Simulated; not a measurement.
# F6FeNb, r2SCAN +U: a self-consistent calculation at fixed positions

Program: an electronic-structure code (development build), plane waves with its own PAW datasets. The cell matches entry 1000244 of the Crystallography Open Database, at 1.043 times its volume per atom.

## Input

Lengths are in Å, energies in eV and positions fractional. Keys for the starting density, mixing and convergence are left out.

```yaml
crystal:
  lattice:
    - [2.73506613, 1.57908974, 4.78160464]
    - [-2.73506613, 1.57908974, 4.78160464]
    - [0.0, -3.15817948, 4.78160464]
  atoms:
    - { symbol: F, position: [0.3557, 0.1713, 0.7379] }
    - { symbol: F, position: [0.7379, 0.3557, 0.1713] }
    - { symbol: F, position: [0.1713, 0.7379, 0.3557] }
    - { symbol: F, position: [0.6443, 0.8287, 0.2621] }
    - { symbol: F, position: [0.2621, 0.6443, 0.8287] }
    - { symbol: F, position: [0.8287, 0.2621, 0.6443] }
    - { symbol: Fe, position: [0.0, 0.0, 0.0] }
    - { symbol: Nb, position: [0.5, 0.5, 0.5] }
kpoints:
  mp_grid: { grid: [4, 4, 4], shift: [0.5, 0.5, 0.5] }
magnetization:
  spin_polarized: true
scf:
  occupations: { method: fermi_dirac }
hamiltonian:
  pseudopotentials: { kind: paw }
  xc: r2scan
  hubbard:
    projectors: all-electron-ortho-atomic
    sites:
      - { species: Fe, l: d, u_eff: 1.95 }
      - { species: Nb, l: d, u_eff: 2.4 }
basis:
  ecutwfc: 500
```

## Result

- Free energy: -13911.5269 eV per cell, -1738.9409 eV per atom (its zero depends on the PAW datasets)
- Energy extrapolated to zero smearing: -13911.5267 eV per cell
- Valence electrons: 71
- k-points at the start of the run: 32 (the crystal's symmetry wasn't imposed)
- Spin: collinear
- Total spin moment of the cell: about 3.0 μB

Electrons near each atom are the smooth valence density's integral over a sphere (radii in Å: F 0.96, Fe 1.40, Nb 1.40). The spheres may overlap, only waves up to 11 Å⁻¹ are summed, and the values aren't ionic charges. The spin moments are the program's own, from other spheres that don't overlap.

| Atom | Electrons | Spin moment, μB |
|---|---|---|
| F 1 | 6.79 | 0.01 |
| F 2 | 6.79 | 0.01 |
| F 3 | 6.80 | 0.00 |
| F 4 | 6.79 | 0.01 |
| F 5 | 6.79 | 0.01 |
| F 6 | 6.80 | 0.00 |
| Fe 7 | 14.91 | 3.55 |
| Nb 8 | 12.05 | -0.47 |

Long-wave Fourier components of the smooth valence density, as its integral over the cell times exp(-iG·r), in electrons:

| h k l | d, Å | Re | Im |
|---|---|---|---|
| 1 1 1 | 4.782 | 0.46 | 0.00 |
| 0 1 0 | 4.498 | 1.36 | 0.00 |
| 1 0 0 | 4.498 | 1.43 | 0.00 |
| 0 0 1 | 4.498 | 1.41 | 0.00 |
| 0 1 1 | 3.953 | 29.4 | 0.00 |
| 1 0 1 | 3.953 | 29.4 | 0.00 |
| 1 1 0 | 3.953 | 29.3 | 0.00 |
| 1 2 1 | 2.859 | 10.4 | 0.00 |
| 2 1 1 | 2.859 | 10.3 | 0.00 |
| 1 1 2 | 2.859 | 10.3 | 0.00 |
| 1 -1 0 | 2.735 | 3.61 | 0.00 |
| 0 1 -1 | 2.735 | 3.57 | 0.00 |
| 1 0 -1 | 2.735 | 3.49 | 0.00 |
| 1 2 2 | 2.454 | 5.46 | 0.00 |

This state isn't known to be the ground state.
